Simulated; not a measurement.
# Cr2Cl4, PBE0: a self-consistent calculation at fixed positions

Program: an electronic-structure code (development build), plane waves with its own PAW datasets. The cell is strained, with displaced atoms. It was generated, and needn't be a real material.

## Input

Lengths are in Å, energies in eV and positions fractional. Keys for the starting density, mixing and convergence are left out.

```yaml
crystal:
  lattice:
    - [6.399958, 0.012679, -0.005632]
    - [0.011408, 5.754854, -0.003592]
    - [-0.00296, -0.002098, 3.368077]
  atoms:
    - { symbol: Cr, position: [0.004925, 0.00171, 0.005855], spin: 3.0 }
    - { symbol: Cr, position: [0.497743, 0.496242, 0.486863], spin: -3.0 }
    - { symbol: Cl, position: [0.352746, 0.282266, 0.992896], spin: 0.0 }
    - { symbol: Cl, position: [0.63711, 0.725847, 0.999079], spin: 0.0 }
    - { symbol: Cl, position: [0.865786, 0.225602, 0.514011], spin: 0.0 }
    - { symbol: Cl, position: [0.145862, 0.765801, 0.498052], spin: 0.0 }
kpoints:
  mp_grid: { grid: [3, 3, 5], shift: [0, 0, 0] }
magnetization:
  spin_polarized: true
scf:
  occupations: { method: fermi_dirac }
hamiltonian:
  pseudopotentials: { kind: paw }
  xc: pbe0
basis:
  ecutwfc: 420
```

## Result

- Free energy: -11083.3324 eV per cell, -1847.2221 eV per atom (its zero depends on the PAW datasets)
- Energy extrapolated to zero smearing: -11083.3324 eV per cell
- Valence electrons: 56
- k-points at the start of the run: 23
- Spin: collinear
- Total spin moment of the cell: about 0.0 μB

Electrons near each atom are the smooth valence density's integral over a sphere (radii in Å: Cr 1.40, Cl 1.28). The spheres may overlap, only waves up to 11 Å⁻¹ are summed, and the values aren't ionic charges. The spin moments are the program's own, from other spheres that don't overlap.

| Atom | Electrons | Spin moment, μB |
|---|---|---|
| Cr 1 | 13.27 | 3.32 |
| Cr 2 | 13.33 | -3.31 |
| Cl 3 | 6.39 | 0.01 |
| Cl 4 | 6.36 | 0.02 |
| Cl 5 | 6.37 | -0.02 |
| Cl 6 | 6.35 | -0.02 |

Long-wave Fourier components of the smooth valence density, as the integral over the cell of the density times exp(-iG·r), in electrons:

| h k l | d, Å | Re | Im |
|---|---|---|---|
| 1 0 0 | 6.400 | 0.11 | -1.08 |
| 0 1 0 | 5.755 | -0.59 | -0.30 |
| 1 1 0 | 4.288 | 24.1 | -0.17 |
| 1 -1 0 | 4.271 | 24.1 | 0.61 |
| 0 0 1 | 3.368 | 0.04 | -0.69 |
| 2 0 0 | 3.200 | 16.5 | -0.31 |
| 1 0 -1 | 2.983 | 9.93 | -0.63 |
| 1 0 1 | 2.978 | 9.58 | 0.39 |
| 0 1 -1 | 2.908 | 15.8 | -0.32 |
| 0 1 1 | 2.905 | 16.7 | 0.55 |
| 0 2 0 | 2.877 | 5.76 | 0.19 |
| 2 1 0 | 2.801 | 12.3 | -1.16 |
| 2 -1 0 | 2.792 | -12.0 | -0.37 |
| 1 1 -1 | 2.651 | -8.75 | 0.27 |

This state isn't known to be the ground state.
